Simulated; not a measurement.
# Eu6P8, a composed functional +U: a self-consistent calculation at fixed positions

Program: an electronic-structure code (development build), plane waves with its own PAW datasets. The cell is a slab in vacuum. It was generated, and needn't be a real material.

## Input

Lengths are in Å, energies in eV and positions fractional. Keys for the starting density, mixing and convergence are left out.

```yaml
crystal:
  lattice:
    - [5.710775, 0.0, 0.0]
    - [2.814153, 8.502263, 0.0]
    - [0.0, 0.0, 17.059386]
  atoms:
    - { symbol: Eu, position: [0.280545, 0.151366, 0.310497] }
    - { symbol: Eu, position: [0.96233, 0.818903, 0.306167] }
    - { symbol: Eu, position: [0.820618, 0.652865, 0.104384] }
    - { symbol: Eu, position: [0.43015, 0.350699, 0.103503] }
    - { symbol: P, position: [0.626561, 0.003415, 0.022555] }
    - { symbol: P, position: [0.639089, 0.008533, 0.172245] }
    - { symbol: P, position: [0.143209, 0.500124, 0.373878] }
    - { symbol: P, position: [0.117876, 0.486582, 0.245757] }
    - { symbol: P, position: [0.483271, 0.832503, 0.244516] }
    - { symbol: P, position: [0.842823, 0.143192, 0.382976] }
    - { symbol: P, position: [0.990583, 0.353939, 0.175685] }
    - { symbol: P, position: [0.289372, 0.665955, 0.02487] }
    - { symbol: Eu, position: [0.132214, 0.998366, 0.093314] }
    - { symbol: Eu, position: [0.689062, 0.498855, 0.312574] }
kpoints:
  mp_grid: { grid: [4, 2, 1], shift: [0.0, 0.5, 0.0] }
magnetization:
  spin_polarized: false
scf:
  occupations: { method: fermi_dirac, width: 0.0249 }
hamiltonian:
  pseudopotentials: { kind: paw }
  xc: { exchange: slater, correlation: lyp }
  hubbard:
    projectors: all-electron-ortho-atomic
    sites: [{ species: Eu, l: f, u: 4.7, j: 0.49 }]
basis:
  ecutwfc: 420
```

## Result

- Free energy: -56563.7125 eV per cell, -4040.2652 eV per atom (its zero depends on the PAW datasets)
- Energy extrapolated to zero smearing: -56563.6841 eV per cell
- Valence electrons: 142
- k-points at the start of the run: 4
- Spin: not polarised

Electrons near each atom are the smooth valence density's integral over a sphere (radii in Å: Eu 1.40, P 1.39). The spheres may overlap, only waves up to 11 Å⁻¹ are summed, and the values aren't ionic charges.

| Atom | Electrons |
|---|---|
| Eu 1 | 14.61 |
| Eu 2 | 14.63 |
| Eu 3 | 14.59 |
| Eu 4 | 14.63 |
| P 5 | 4.13 |
| P 6 | 4.38 |
| P 7 | 4.47 |
| P 8 | 5.13 |
| P 9 | 4.43 |
| P 10 | 4.16 |
| P 11 | 4.89 |
| P 12 | 4.15 |
| Eu 13 | 14.57 |
| Eu 14 | 14.70 |

Eigenvalues of the Hubbard occupation matrices (for one spin):

- Eu 1 4f: 0.01 0.01 0.02 0.12 1.00 1.00 1.00
- Eu 2 4f: 0.01 0.01 0.01 0.15 1.00 1.00 1.00
- Eu 3 4f: 0.01 0.01 0.02 0.12 1.00 1.00 1.00
- Eu 4 4f: 0.01 0.01 0.01 0.17 1.00 1.00 1.00
- Eu 13 4f: 0.00 0.01 0.01 0.18 1.00 1.00 1.00
- Eu 14 4f: 0.01 0.01 0.01 0.16 1.00 1.00 1.00

Long-wave Fourier components of the smooth valence density, as its integral over the cell times exp(-iG·r), in electrons:

| h k l | d, Å | Re | Im |
|---|---|---|---|
| 0 0 1 | 17.059 | 29.2 | -102 |
| 0 0 2 | 8.530 | -25.0 | -14.0 |
| 0 1 0 | 8.502 | -2.47 | 1.71 |
| 0 1 1 | 7.609 | 2.72 | 8.91 |
| 0 1 -1 | 7.609 | 2.81 | 1.22 |
| 0 1 2 | 6.022 | 5.94 | -0.33 |
| 0 1 -2 | 6.022 | 2.25 | 1.23 |
| 0 0 3 | 5.686 | 28.1 | -21.7 |
| 1 0 0 | 5.421 | 9.59 | -1.71 |
| 1 1 0 | 5.406 | -12.1 | 2.09 |
| 1 0 1 | 5.167 | -4.94 | -13.5 |
| 1 0 -1 | 5.167 | -5.74 | 4.90 |
| 1 1 1 | 5.153 | -2.80 | 16.7 |
| 1 1 -1 | 5.153 | 0.30 | -8.19 |

This state isn't known to be the ground state.
